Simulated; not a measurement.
# Sr2Mo2O8, PBE: a self-consistent calculation at fixed positions

Program: an electronic-structure code (development build), plane waves with its own PAW datasets. The cell matches entry 1533564 of the Crystallography Open Database, at 1.041 times its volume per atom.

## Input

Lengths are in Å, energies in eV and positions fractional. Keys for the starting density, mixing and convergence are left out.

```yaml
crystal:
  lattice:
    - [-2.73093082, 2.73093082, 6.09092274]
    - [2.73093082, -2.73093082, 6.09092274]
    - [2.73093082, 2.73093082, -6.09092274]
  atoms:
    - { symbol: Sr, position: [0.875, 0.625, 0.25] }
    - { symbol: Sr, position: [0.125, 0.375, 0.75] }
    - { symbol: Mo, position: [0.375, 0.125, 0.25] }
    - { symbol: Mo, position: [0.625, 0.875, 0.75] }
    - { symbol: O, position: [0.1579, 0.2806, 0.3519] }
    - { symbol: O, position: [0.7806, 0.9287, 0.1227] }
    - { symbol: O, position: [0.4287, 0.806, 0.1481] }
    - { symbol: O, position: [0.306, 0.6579, 0.3773] }
    - { symbol: O, position: [0.8421, 0.7194, 0.6481] }
    - { symbol: O, position: [0.2194, 0.0713, 0.8773] }
    - { symbol: O, position: [0.5713, 0.194, 0.8519] }
    - { symbol: O, position: [0.694, 0.3421, 0.6227] }
kpoints:
  mp_grid: { grid: [4, 4, 5], shift: [0.5, 0.5, 0.0] }
magnetization:
  spin_polarized: true
scf:
  occupations: { method: fermi_dirac, width: 0.0137 }
hamiltonian:
  pseudopotentials: { kind: paw }
  xc: pbe
basis:
  ecutwfc: 420
```

## Result

- Free energy: -21551.1633 eV per cell, -1795.9303 eV per atom (its zero depends on the PAW datasets)
- Energy extrapolated to zero smearing: -21551.1633 eV per cell
- Valence electrons: 96
- k-points at the start of the run: 40
- Spin: collinear, with every site's spin moment under 0.01 μB

Electrons near each atom are the smooth valence density's integral over a sphere (radii in Å: Sr 1.40, Mo 1.40, O 0.95). The spheres may overlap, only waves up to 11 Å⁻¹ are summed, and the values aren't ionic charges.

| Atom | Electrons |
|---|---|
| Sr 1 | 8.02 |
| Sr 2 | 8.02 |
| Mo 3 | 14.14 |
| Mo 4 | 14.14 |
| O 5 | 5.72 |
| O 6 | 5.72 |
| O 7 | 5.72 |
| O 8 | 5.72 |
| O 9 | 5.72 |
| O 10 | 5.72 |
| O 11 | 5.72 |
| O 12 | 5.72 |

Long-wave Fourier components of the smooth valence density, as its integral over the cell times exp(-iG·r), in electrons:

| h k l | d, Å | Re | Im |
|---|---|---|---|
| 0 1 0 | 4.984 | 10.6 | 0.00 |
| 0 1 -1 | 4.984 | 10.6 | 0.00 |
| 1 0 0 | 4.984 | -10.6 | 0.00 |
| 1 0 -1 | 4.984 | 10.6 | 0.00 |
| 0 2 -1 | 3.262 | 27.4 | 0.00 |
| 1 1 0 | 3.262 | -27.4 | 0.00 |
| 1 1 -2 | 3.262 | 27.4 | 0.00 |
| 2 0 -1 | 3.262 | -27.4 | 0.00 |
| 1 2 -2 | 3.259 | 12.3 | 0.00 |
| 1 2 -1 | 3.259 | -12.3 | 0.00 |
| 2 1 -2 | 3.259 | -12.3 | 0.00 |
| 2 1 -1 | 3.259 | -12.3 | 0.00 |
| 2 2 -2 | 3.046 | -7.87 | 0.00 |
| 1 -1 1 | 2.731 | -3.12 | 0.00 |

This state isn't known to be the ground state.
